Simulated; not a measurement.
# Sr2Sn2H2Ga2, PBE: a self-consistent calculation at fixed positions

Program: an electronic-structure code (development build), plane waves with its own PAW datasets. The cell is strained, with displaced atoms. It was generated, and needn't be a real material.

## Input

Lengths are in Å, energies in eV and positions fractional. Keys for the starting density, mixing and convergence are left out.

```yaml
crystal:
  lattice:
    - [4.612433, -0.079001, -5.678729]
    - [-2.282516, 3.658742, 0.079549]
    - [4.370706, -0.005826, 5.469983]
  atoms:
    - { symbol: Sr, position: [0.002704, 0.996027, 0.994947] }
    - { symbol: Sr, position: [0.493833, 0.994977, 0.496175] }
    - { symbol: Sn, position: [0.446044, 0.674462, 0.899467] }
    - { symbol: Sn, position: [0.946552, 0.667647, 0.395613] }
    - { symbol: H, position: [0.361324, 0.311085, 0.291665] }
    - { symbol: H, position: [0.861997, 0.322127, 0.796669] }
    - { symbol: Ga, position: [0.047266, 0.350236, 0.632054] }
    - { symbol: Ga, position: [0.535788, 0.34425, 0.138591] }
kpoints:
  mp_grid: { grid: [3, 5, 3], shift: [0.0, 0.5, 0.0] }
magnetization:
  spin_polarized: false
scf:
  occupations: { method: fermi_dirac }
  lower_state_search: "off"
hamiltonian:
  pseudopotentials: { kind: paw }
  xc: pbe
basis:
  ecutwfc: 420
```

## Result

- Free energy: -26737.8984 eV per cell, -3342.2373 eV per atom (its zero depends on the PAW datasets)
- Energy extrapolated to zero smearing: -26737.8916 eV per cell
- Valence electrons: 76
- k-points at the start of the run: 23
- Spin: not polarised

Electrons near each atom are the smooth valence density's integral over a sphere (radii in Å: Sr 1.40, Sn 1.40, H 0.66, Ga 1.40). The spheres may overlap, only waves up to 11 Å⁻¹ are summed, and the values aren't ionic charges.

| Atom | Electrons |
|---|---|
| Sr 1 | 8.00 |
| Sr 2 | 8.00 |
| Sn 3 | 12.41 |
| Sn 4 | 12.40 |
| H 5 | 0.66 |
| H 6 | 0.64 |
| Ga 7 | 12.13 |
| Ga 8 | 12.16 |

Long-wave Fourier components of the smooth valence density, as its integral over the cell times exp(-iG·r), in electrons:

| h k l | d, Å | Re | Im |
|---|---|---|---|
| 1 0 0 | 6.355 | -0.18 | -1.30 |
| 0 0 1 | 6.176 | -0.14 | -0.49 |
| 1 0 -1 | 5.570 | -24.7 | -6.68 |
| 1 -1 0 | 4.058 | -0.15 | -0.16 |
| 0 1 -1 | 3.968 | 0.97 | 0.11 |
| 1 -1 1 | 3.852 | -8.21 | -1.77 |
| 1 0 1 | 3.787 | -9.23 | 3.79 |
| 0 1 0 | 3.637 | -9.99 | -0.80 |
| 2 0 -1 | 3.375 | -0.59 | 1.37 |
| 1 0 -2 | 3.294 | 1.13 | -0.83 |
| 2 -1 0 | 3.238 | 10.1 | 0.68 |
| 2 0 0 | 3.177 | 39.2 | 3.06 |
| 0 1 -2 | 3.103 | 37.7 | 4.41 |
| 0 0 2 | 3.088 | 10.5 | -0.83 |

This state isn't known to be the ground state.
